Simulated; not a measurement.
# PbCdLi2, PBE0: a self-consistent calculation at fixed positions

Program: an electronic-structure code (development build), plane waves with its own PAW datasets. The cell is strained, with displaced atoms. It was generated, and needn't be a real material.

## Input

Lengths are in Å, energies in eV and positions fractional. Keys for the starting density, mixing and convergence are left out.

```yaml
crystal:
  lattice:
    - [-0.000811, 3.275836, 3.277522]
    - [3.272145, 0.000817, 3.275894]
    - [3.27231, 3.274374, 0.000651]
  atoms:
    - { symbol: Pb, position: [0.497801, 0.491651, 0.50573] }
    - { symbol: Cd, position: [0.995573, 0.021289, 0.996733] }
    - { symbol: Li, position: [0.249554, 0.247932, 0.229421] }
    - { symbol: Li, position: [0.75743, 0.757971, 0.734103] }
kpoints:
  mp_grid: { grid: [3, 3, 3], shift: [0, 0, 0] }
magnetization:
  spin_polarized: false
scf:
  occupations: { method: fermi_dirac }
hamiltonian:
  pseudopotentials: { kind: paw }
  xc: pbe0
basis:
  ecutwfc: 420
```

## Result

The hybrid ran on the mesh above. Its free energy and density were then corrected to a 5×5×5 mesh, by adding the change that a PBE run showed between the two meshes.

- Free energy: -20574.9554 eV per cell, -5143.7389 eV per atom (its zero depends on the PAW datasets)
- Valence electrons: 40
- k-points at the start of the run: 14
- Spin: not polarised

Electrons near each atom are the smooth valence density's integral over a sphere (radii in Å: Pb 1.40, Cd 1.40, Li 1.40). The spheres may overlap, only waves up to 11 Å⁻¹ are summed, and the values aren't ionic charges.

| Atom | Electrons |
|---|---|
| Pb 1 | 12.17 |
| Cd 2 | 18.76 |
| Li 3 | 2.88 |
| Li 4 | 2.88 |

Long-wave Fourier components of the smooth valence density, as its integral over the cell times exp(-iG·r), in electrons:

| h k l | d, Å | Re | Im |
|---|---|---|---|
| 1 0 0 | 3.783 | 6.22 | 0.30 |
| 1 1 1 | 3.781 | 5.71 | -1.62 |
| 0 0 1 | 3.780 | 6.17 | 0.65 |
| 0 1 0 | 3.780 | 6.13 | -2.54 |
| 1 1 0 | 3.276 | 18.4 | -0.81 |
| 1 0 1 | 3.275 | 18.5 | 0.14 |
| 0 1 1 | 3.273 | 18.4 | -1.86 |
| 2 1 1 | 2.317 | 19.4 | -0.22 |
| 1 0 -1 | 2.316 | 19.3 | -0.08 |
| 0 1 -1 | 2.315 | 19.2 | -1.62 |
| 1 2 1 | 2.315 | 19.1 | -1.74 |
| 1 -1 0 | 2.315 | 19.2 | 1.54 |
| 1 1 2 | 2.315 | 19.4 | -0.15 |
| 2 1 0 | 1.976 | 4.73 | -1.03 |

This state isn't known to be the ground state.
